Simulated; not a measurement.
# PdCs2Cl6, PBE: a self-consistent calculation at fixed positions

Program: an electronic-structure code (development build), plane waves with its own PAW datasets. The cell is a known structure type with other elements put in, at an estimated volume. It was generated, and needn't be a real material.

## Input

Lengths are in Å, energies in eV and positions fractional. Keys for the starting density, mixing and convergence are left out.

```yaml
crystal:
  lattice:
    - [0.0, 5.130355, 5.130355]
    - [5.130355, 0.0, 5.130355]
    - [5.130355, 5.130355, 0.0]
  atoms:
    - { symbol: Pd, position: [0.0, 0.0, 0.0] }
    - { symbol: Cs, position: [0.25, 0.25, 0.25] }
    - { symbol: Cs, position: [0.75, 0.75, 0.75] }
    - { symbol: Cl, position: [0.77, 0.23, 0.23] }
    - { symbol: Cl, position: [0.23, 0.77, 0.23] }
    - { symbol: Cl, position: [0.23, 0.77, 0.77] }
    - { symbol: Cl, position: [0.77, 0.23, 0.77] }
    - { symbol: Cl, position: [0.23, 0.23, 0.77] }
    - { symbol: Cl, position: [0.77, 0.77, 0.23] }
kpoints:
  mp_grid: { grid: [3, 3, 3], shift: [0.0, 0.0, 0.0] }
magnetization:
  spin_polarized: false
scf:
  occupations: { method: gaussian, width: 0.0436 }
  lower_state_search: "off"
hamiltonian:
  pseudopotentials: { kind: paw }
  xc: pbe
basis:
  ecutwfc: 420
```

## Result

- Free energy: -24802.2802 eV per cell, -2755.8089 eV per atom (its zero depends on the PAW datasets)
- Energy extrapolated to zero smearing: -24802.2802 eV per cell
- Valence electrons: 78
- k-points at the start of the run: 4
- Spin: not polarised

Electrons near each atom are the smooth valence density's integral over a sphere (radii in Å: Pd 1.40, Cs 1.40, Cl 1.28). The spheres may overlap, only waves up to 11 Å⁻¹ are summed, and the values aren't ionic charges.

| Atom | Electrons |
|---|---|
| Pd 1 | 17.37 |
| Cs 2 | 6.69 |
| Cs 3 | 6.69 |
| Cl 4 | 6.18 |
| Cl 5 | 6.18 |
| Cl 6 | 6.18 |
| Cl 7 | 6.18 |
| Cl 8 | 6.18 |
| Cl 9 | 6.18 |

Long-wave Fourier components of the smooth valence density, as its integral over the cell times exp(-iG·r), in electrons:

| h k l | d, Å | Re | Im |
|---|---|---|---|
| 0 0 1 | 5.924 | 20.2 | 0.00 |
| 0 1 0 | 5.924 | 20.2 | 0.00 |
| 1 0 0 | 5.924 | 20.2 | 0.00 |
| 1 1 1 | 5.924 | 20.2 | 0.00 |
| 0 1 1 | 5.130 | 14.6 | 0.00 |
| 1 0 1 | 5.130 | 14.6 | 0.00 |
| 1 1 0 | 5.130 | 14.6 | 0.00 |
| 0 1 -1 | 3.628 | 12.9 | 0.00 |
| 1 0 -1 | 3.628 | 12.9 | 0.00 |
| 1 1 2 | 3.628 | 12.9 | 0.00 |
| 1 2 1 | 3.628 | 12.9 | 0.00 |
| 1 -1 0 | 3.628 | 12.9 | 0.00 |
| 2 1 1 | 3.628 | 12.9 | 0.00 |
| 0 1 2 | 3.094 | 10.8 | 0.00 |

This state isn't known to be the ground state.
